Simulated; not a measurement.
# ZrRb2Cl6, Hartree-Fock: a self-consistent calculation at fixed positions

Program: an electronic-structure code (development build), plane waves with its own PAW datasets. The cell is a known structure type with other elements put in, at an estimated volume. It was generated, and needn't be a real material.

## Input

Lengths are in Å, energies in eV and positions fractional. Keys for the starting density, mixing and convergence are left out.

```yaml
crystal:
  lattice:
    - [0.0, 5.268917, 5.268917]
    - [5.268917, 0.0, 5.268917]
    - [5.268917, 5.268917, 0.0]
  atoms:
    - { symbol: Zr, position: [0.0, 0.0, 0.0] }
    - { symbol: Rb, position: [0.25, 0.25, 0.25] }
    - { symbol: Rb, position: [0.75, 0.75, 0.75] }
    - { symbol: Cl, position: [0.765, 0.235, 0.235] }
    - { symbol: Cl, position: [0.235, 0.765, 0.235] }
    - { symbol: Cl, position: [0.235, 0.765, 0.765] }
    - { symbol: Cl, position: [0.765, 0.235, 0.765] }
    - { symbol: Cl, position: [0.235, 0.235, 0.765] }
    - { symbol: Cl, position: [0.765, 0.765, 0.235] }
kpoints:
  mp_grid: { grid: [2, 2, 2], shift: [0, 0, 0] }
magnetization:
  spin_polarized: false
scf:
  occupations: { method: fermi_dirac }
hamiltonian:
  pseudopotentials: { kind: paw }
  xc: hf
basis:
  ecutwfc: 420
```

## Result

The hybrid ran on the mesh above. Its free energy and density were then corrected to a 3×3×3 mesh, by adding the change that a PBE run showed between the two meshes.

- Free energy: -17002.1180 eV per cell, -1889.1242 eV per atom (its zero depends on the PAW datasets)
- Valence electrons: 72
- k-points at the start of the run: 3
- Spin: not polarised

Electrons near each atom are the smooth valence density's integral over a sphere (radii in Å: Zr 1.40, Rb 1.40, Cl 1.28). The spheres may overlap, only waves up to 11 Å⁻¹ are summed, and the values aren't ionic charges.

| Atom | Electrons |
|---|---|
| Zr 1 | 9.63 |
| Rb 2 | 7.42 |
| Rb 3 | 7.42 |
| Cl 4 | 6.31 |
| Cl 5 | 6.31 |
| Cl 6 | 6.31 |
| Cl 7 | 6.31 |
| Cl 8 | 6.31 |
| Cl 9 | 6.31 |

Long-wave Fourier components of the smooth valence density, as its integral over the cell times exp(-iG·r), in electrons:

| h k l | d, Å | Re | Im |
|---|---|---|---|
| 0 0 1 | 6.084 | 12.8 | 0.00 |
| 0 1 0 | 6.084 | 12.8 | 0.00 |
| 1 0 0 | 6.084 | 12.8 | 0.00 |
| 1 1 1 | 6.084 | 12.8 | 0.00 |
| 0 1 1 | 5.269 | 7.19 | 0.00 |
| 1 0 1 | 5.269 | 7.19 | 0.00 |
| 1 1 0 | 5.269 | 7.19 | 0.00 |
| 0 1 -1 | 3.726 | 8.55 | 0.00 |
| 1 0 -1 | 3.726 | 8.55 | 0.00 |
| 1 1 2 | 3.726 | 8.55 | 0.00 |
| 1 2 1 | 3.726 | 8.55 | 0.00 |
| 1 -1 0 | 3.726 | 8.55 | 0.00 |
| 2 1 1 | 3.726 | 8.55 | 0.00 |
| 0 1 2 | 3.177 | 5.23 | 0.00 |

This state isn't known to be the ground state.
